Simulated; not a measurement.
# W2Co2O8, r2SCAN: a self-consistent calculation at fixed positions

Program: an electronic-structure code (development build), plane waves with its own PAW datasets. The cell is a known structure type with other elements put in, at an estimated volume. It was generated, and needn't be a real material.

## Input

Lengths are in Å, energies in eV and positions fractional. Keys for the starting density, mixing and convergence are left out.

```yaml
crystal:
  lattice:
    - [4.70869144, 0.0, 0.0]
    - [0.0, 5.66667673, 0.0]
    - [-0.00687495, 0.0, 4.92168773]
  atoms:
    - { symbol: W, position: [0.0, 0.1808, 0.25] }
    - { symbol: W, position: [0.0, 0.8192, 0.75] }
    - { symbol: Co, position: [0.5, 0.3215, 0.75] }
    - { symbol: Co, position: [0.5, 0.6785, 0.25] }
    - { symbol: O, position: [0.2167, 0.1017, 0.5833] }
    - { symbol: O, position: [0.7833, 0.1017, 0.9167] }
    - { symbol: O, position: [0.7833, 0.8983, 0.4167] }
    - { symbol: O, position: [0.2167, 0.8983, 0.0833] }
    - { symbol: O, position: [0.2583, 0.39, 0.09] }
    - { symbol: O, position: [0.7417, 0.39, 0.41] }
    - { symbol: O, position: [0.7417, 0.61, 0.91] }
    - { symbol: O, position: [0.2583, 0.61, 0.59] }
kpoints:
  mp_grid: { grid: [4, 3, 4], shift: [0.5, 0.0, 0.5] }
magnetization:
  spin_polarized: false
scf:
  occupations: { method: fermi_dirac }
  lower_state_search: "off"
hamiltonian:
  pseudopotentials: { kind: paw }
  xc: r2scan
basis:
  ecutwfc: 500
```

## Result

- Free energy: -35606.1618 eV per cell, -2967.1801 eV per atom (its zero depends on the PAW datasets)
- Energy extrapolated to zero smearing: -35606.0472 eV per cell
- Valence electrons: 110
- k-points at the start of the run: 16
- Spin: not polarised

Electrons near each atom are the smooth valence density's integral over a sphere (radii in Å: W 1.40, Co 1.39, O 0.95). The spheres may overlap, only waves up to 11 Å⁻¹ are summed, and the values aren't ionic charges.

| Atom | Electrons |
|---|---|
| W 1 | 13.10 |
| W 2 | 13.10 |
| Co 3 | 16.63 |
| Co 4 | 16.63 |
| O 5 | 5.79 |
| O 6 | 5.79 |
| O 7 | 5.79 |
| O 8 | 5.79 |
| O 9 | 5.73 |
| O 10 | 5.73 |
| O 11 | 5.73 |
| O 12 | 5.73 |

Long-wave Fourier components of the smooth valence density, as its integral over the cell times exp(-iG·r), in electrons:

| h k l | d, Å | Re | Im |
|---|---|---|---|
| 0 1 0 | 5.667 | -3.15 | 0.00 |
| 1 0 0 | 4.709 | -5.66 | 0.00 |
| 0 1 1 | 3.716 | 8.00 | 0.00 |
| 0 1 -1 | 3.716 | -8.00 | 0.00 |
| 1 1 0 | 3.622 | 22.8 | 0.00 |
| 1 -1 0 | 3.622 | 22.8 | 0.00 |
| 1 1 -1 | 2.918 | 32.6 | 0.00 |
| 1 -1 -1 | 2.918 | -32.6 | 0.00 |
| 1 1 1 | 2.916 | -33.7 | 0.00 |
| 1 -1 1 | 2.916 | 33.7 | 0.00 |
| 0 2 0 | 2.833 | -15.5 | 0.00 |
| 0 0 2 | 2.461 | -19.2 | 0.00 |
| 0 2 1 | 2.455 | -10.5 | 0.00 |
| 0 2 -1 | 2.455 | 10.5 | 0.00 |

This state isn't known to be the ground state.
